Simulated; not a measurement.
# Cd2Ge2Li4S8, a composed functional: a self-consistent calculation at fixed positions

Program: an electronic-structure code (development build), plane waves with its own PAW datasets. The cell is strained, with displaced atoms. It was generated, and needn't be a real material.

## Input

Lengths are in Å, energies in eV and positions fractional. Keys for the starting density, mixing and convergence are left out.

```yaml
crystal:
  lattice:
    - [7.531417, 0.088846, -0.087312]
    - [0.078654, 7.011632, 0.237308]
    - [-0.071868, 0.220644, 6.59285]
  atoms:
    - { symbol: Cd, position: [0.989278, 0.858744, 0.348849] }
    - { symbol: Cd, position: [0.491071, 0.145878, 0.878888] }
    - { symbol: Ge, position: [0.505551, 0.828686, 0.353449] }
    - { symbol: Ge, position: [0.997356, 0.164069, 0.871472] }
    - { symbol: Li, position: [0.764613, 0.674406, 0.889213] }
    - { symbol: Li, position: [0.750367, 0.344522, 0.358788] }
    - { symbol: Li, position: [0.234611, 0.673447, 0.887622] }
    - { symbol: Li, position: [0.257364, 0.34005, 0.393922] }
    - { symbol: S, position: [0.978673, 0.855645, 0.770799] }
    - { symbol: S, position: [0.52015, 0.143169, 0.254332] }
    - { symbol: S, position: [0.728529, 0.647237, 0.247976] }
    - { symbol: S, position: [0.773687, 0.348715, 0.744606] }
    - { symbol: S, position: [0.260895, 0.662857, 0.254873] }
    - { symbol: S, position: [0.232091, 0.32209, 0.765158] }
    - { symbol: S, position: [0.467715, 0.822365, 0.715542] }
    - { symbol: S, position: [0.972015, 0.211303, 0.226261] }
kpoints:
  mp_grid: { grid: [3, 3, 3], shift: [0.5, 0.5, 0.5] }
magnetization:
  spin_polarized: false
scf:
  occupations: { method: fermi_dirac }
  lower_state_search: "off"
hamiltonian:
  pseudopotentials: { kind: paw }
  xc: { exchange: r2scan, correlation: pbe }
basis:
  ecutwfc: 500
```

## Result

- Free energy: -33223.2095 eV per cell, -2076.4506 eV per atom (its zero depends on the PAW datasets)
- Energy extrapolated to zero smearing: -33223.2095 eV per cell
- Valence electrons: 128
- k-points at the start of the run: 14
- Spin: not polarised

Electrons near each atom are the smooth valence density's integral over a sphere (radii in Å: Cd 1.40, Ge 1.40, Li 1.40, S 1.32). The spheres may overlap, only waves up to 11 Å⁻¹ are summed, and the values aren't ionic charges.

| Atom | Electrons |
|---|---|
| Cd 1 | 18.63 |
| Cd 2 | 18.78 |
| Ge 3 | 13.05 |
| Ge 4 | 13.13 |
| Li 5 | 2.93 |
| Li 6 | 3.27 |
| Li 7 | 2.86 |
| Li 8 | 2.70 |
| S 9 | 5.38 |
| S 10 | 5.41 |
| S 11 | 5.44 |
| S 12 | 5.39 |
| S 13 | 5.39 |
| S 14 | 5.50 |
| S 15 | 5.34 |
| S 16 | 5.38 |

Long-wave Fourier components of the smooth valence density, as the integral over the cell of the density times exp(-iG·r), in electrons:

| h k l | d, Å | Re | Im |
|---|---|---|---|
| 1 0 0 | 7.528 | 0.71 | 2.08 |
| 0 1 0 | 6.998 | 28.9 | -0.47 |
| 0 0 1 | 6.580 | 4.34 | -3.42 |
| 1 1 0 | 5.189 | -0.69 | 3.40 |
| 1 -1 0 | 5.065 | 0.05 | -3.58 |
| 1 0 -1 | 5.014 | -7.84 | 3.86 |
| 0 1 1 | 4.964 | 31.8 | -25.9 |
| 1 0 1 | 4.897 | -0.33 | -6.02 |
| 0 1 -1 | 4.640 | -27.0 | -25.4 |
| 1 -1 -1 | 4.146 | -6.17 | 1.75 |
| 1 1 1 | 4.143 | -3.48 | -5.12 |
| 1 1 -1 | 4.009 | -6.70 | 7.74 |
| 1 -1 1 | 3.893 | -3.34 | -6.99 |
| 2 0 0 | 3.764 | 42.5 | 6.05 |

This state isn't known to be the ground state.
